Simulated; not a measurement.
# Rb2Fe4S6, r2SCAN: a self-consistent calculation at fixed positions

Program: an electronic-structure code (development build), plane waves with its own PAW datasets. The cell matches entry 9013451 of the Crystallography Open Database, at 0.974 times its volume per atom.

## Input

Lengths are in Å, energies in eV and positions fractional. Keys for the starting density, mixing and convergence are left out.

```yaml
crystal:
  lattice:
    - [4.568941, 5.571262, 0.0]
    - [4.568941, -5.571262, 0.0]
    - [0.0, 0.0, -5.396387]
  atoms:
    - { symbol: Rb, position: [0.6687, 0.3313, 0.75] }
    - { symbol: Rb, position: [0.3313, 0.6687, 0.25] }
    - { symbol: Fe, position: [0.8527, 0.8527, 0.0] }
    - { symbol: Fe, position: [0.1473, 0.1473, 0.5] }
    - { symbol: Fe, position: [0.1473, 0.1473, 0.0] }
    - { symbol: Fe, position: [0.8527, 0.8527, 0.5] }
    - { symbol: S, position: [0.1178, 0.8822, 0.75] }
    - { symbol: S, position: [0.8822, 0.1178, 0.25] }
    - { symbol: S, position: [0.6109, 0.8361, 0.75] }
    - { symbol: S, position: [0.3891, 0.1639, 0.25] }
    - { symbol: S, position: [0.8361, 0.6109, 0.25] }
    - { symbol: S, position: [0.1639, 0.3891, 0.75] }
kpoints:
  mp_grid: { grid: [3, 3, 4], shift: [0.5, 0.5, 0.0] }
magnetization:
  spin_polarized: false
scf:
  occupations: { method: fermi_dirac }
  lower_state_search: "off"
hamiltonian:
  pseudopotentials: { kind: paw }
  xc: r2scan
basis:
  ecutwfc: 500
```

## Result

- Free energy: -29940.8143 eV per cell, -2495.0679 eV per atom (its zero depends on the PAW datasets)
- Energy extrapolated to zero smearing: -29940.6695 eV per cell
- Valence electrons: 118
- k-points at the start of the run: 12
- Spin: not polarised

Electrons near each atom are the smooth valence density's integral over a sphere (radii in Å: Rb 1.40, Fe 1.40, S 1.32). The spheres may overlap, only waves up to 11 Å⁻¹ are summed, and the values aren't ionic charges.

| Atom | Electrons |
|---|---|
| Rb 1 | 7.45 |
| Rb 2 | 7.45 |
| Fe 3 | 16.05 |
| Fe 4 | 16.05 |
| Fe 5 | 16.05 |
| Fe 6 | 16.05 |
| S 7 | 5.43 |
| S 8 | 5.43 |
| S 9 | 5.39 |
| S 10 | 5.39 |
| S 11 | 5.39 |
| S 12 | 5.39 |

Long-wave Fourier components of the smooth valence density, as the integral over the cell of the density times exp(-iG·r), in electrons:

| h k l | d, Å | Re | Im |
|---|---|---|---|
| 1 0 0 | 7.066 | 33.4 | 0.00 |
| 0 1 0 | 7.066 | 33.4 | 0.00 |
| 1 -1 0 | 5.571 | 53.8 | 0.00 |
| 1 1 0 | 4.569 | -10.6 | 0.00 |
| 1 0 1 | 4.289 | -3.14 | 0.00 |
| 1 0 -1 | 4.289 | 3.14 | 0.00 |
| 0 1 1 | 4.289 | 3.14 | 0.00 |
| 0 1 -1 | 4.289 | -3.14 | 0.00 |
| 1 -1 1 | 3.876 | 1.92 | 0.00 |
| 1 -1 -1 | 3.876 | -1.92 | 0.00 |
| 2 0 0 | 3.533 | -20.3 | 0.00 |
| 0 2 0 | 3.533 | -20.3 | 0.00 |
| 1 -2 0 | 3.441 | 36.4 | 0.00 |
| 2 -1 0 | 3.441 | 36.4 | 0.00 |

This state isn't known to be the ground state. Spin polarisation was switched off, and a magnetic state may lie much lower.
